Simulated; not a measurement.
# GaMn3N, PBE +U: a self-consistent calculation at fixed positions

Program: an electronic-structure code (development build), plane waves with its own PAW datasets. The cell is strained, with displaced atoms. It was generated, and needn't be a real material.

## Input

Lengths are in Å, energies in eV and positions fractional. Keys for the starting density, mixing and convergence are left out.

```yaml
crystal:
  lattice:
    - [3.940965, -0.019026, 0.031886]
    - [-0.019026, 3.983906, 0.080091]
    - [0.031886, 0.080091, 4.098428]
  symmetry: { detect: false, time_reversal: true }
  atoms:
    - { symbol: Ga, position: [0.98809, 0.042569, 0.968809] }
    - { symbol: Mn, position: [0.962525, 0.47525, 0.5546], spin: 4.5 }
    - { symbol: Mn, position: [0.509784, 0.982464, 0.511488], spin: 4.5 }
    - { symbol: Mn, position: [0.514742, 0.549934, 0.065449], spin: 4.5 }
    - { symbol: "N", position: [0.485014, 0.488967, 0.473076] }
kpoints:
  mp_grid: { grid: [5, 5, 5], shift: [0.5, 0.5, 0.5] }
magnetization:
  spin_polarized: true
scf:
  occupations: { method: fermi_dirac }
  lower_state_search: standard
hamiltonian:
  pseudopotentials: { kind: paw }
  xc: pbe
  hubbard:
    projectors: all-electron-ortho-atomic
    sites: [{ species: Mn, l: d, u_eff: 5.18 }]
basis:
  ecutwfc: 420
```

## Result

- Free energy: -15855.4062 eV per cell, -3171.0812 eV per atom (its zero depends on the PAW datasets)
- Energy extrapolated to zero smearing: -15855.3776 eV per cell
- Valence electrons: 63
- k-points at the start of the run: 63
- Spin: collinear
- Total spin moment of the cell: about -3.7 μB

Electrons near each atom are the smooth valence density's integral over a sphere (radii in Å: Ga 1.40, Mn 1.40, N 1.02). The spheres may overlap, only waves up to 11 Å⁻¹ are summed, and the values aren't ionic charges. The spin moments are the program's own, from other spheres that don't overlap.

| Atom | Electrons | Spin moment, μB |
|---|---|---|
| Ga 1 | 12.27 | 0.08 |
| Mn 2 | 14.72 | -3.50 |
| Mn 3 | 14.64 | 3.63 |
| Mn 4 | 15.04 | -3.10 |
| N 5 | 5.32 | 0.07 |

Long-wave Fourier components of the smooth valence density, as the integral over the cell of the density times exp(-iG·r), in electrons:

| h k l | d, Å | Re | Im |
|---|---|---|---|
| 0 0 1 | 4.096 | -5.98 | 1.46 |
| 0 1 0 | 3.981 | -5.20 | 0.11 |
| 1 0 0 | 3.940 | -5.75 | 5.02 |
| 0 1 1 | 2.913 | 4.47 | 4.64 |
| 1 0 1 | 2.863 | 2.91 | 7.89 |
| 1 0 -1 | 2.817 | 4.16 | -9.83 |
| 1 -1 0 | 2.815 | 1.54 | 6.14 |
| 0 1 -1 | 2.800 | 0.12 | -2.28 |
| 1 1 0 | 2.787 | 1.84 | -9.31 |
| 1 1 1 | 2.347 | 28.5 | -7.02 |
| 1 -1 -1 | 2.338 | 28.5 | 9.37 |
| 1 -1 1 | 2.302 | 28.9 | -2.52 |
| 1 1 -1 | 2.263 | 27.4 | 3.87 |
| 0 0 2 | 2.048 | 27.4 | -8.21 |

This state isn't known to be the ground state.
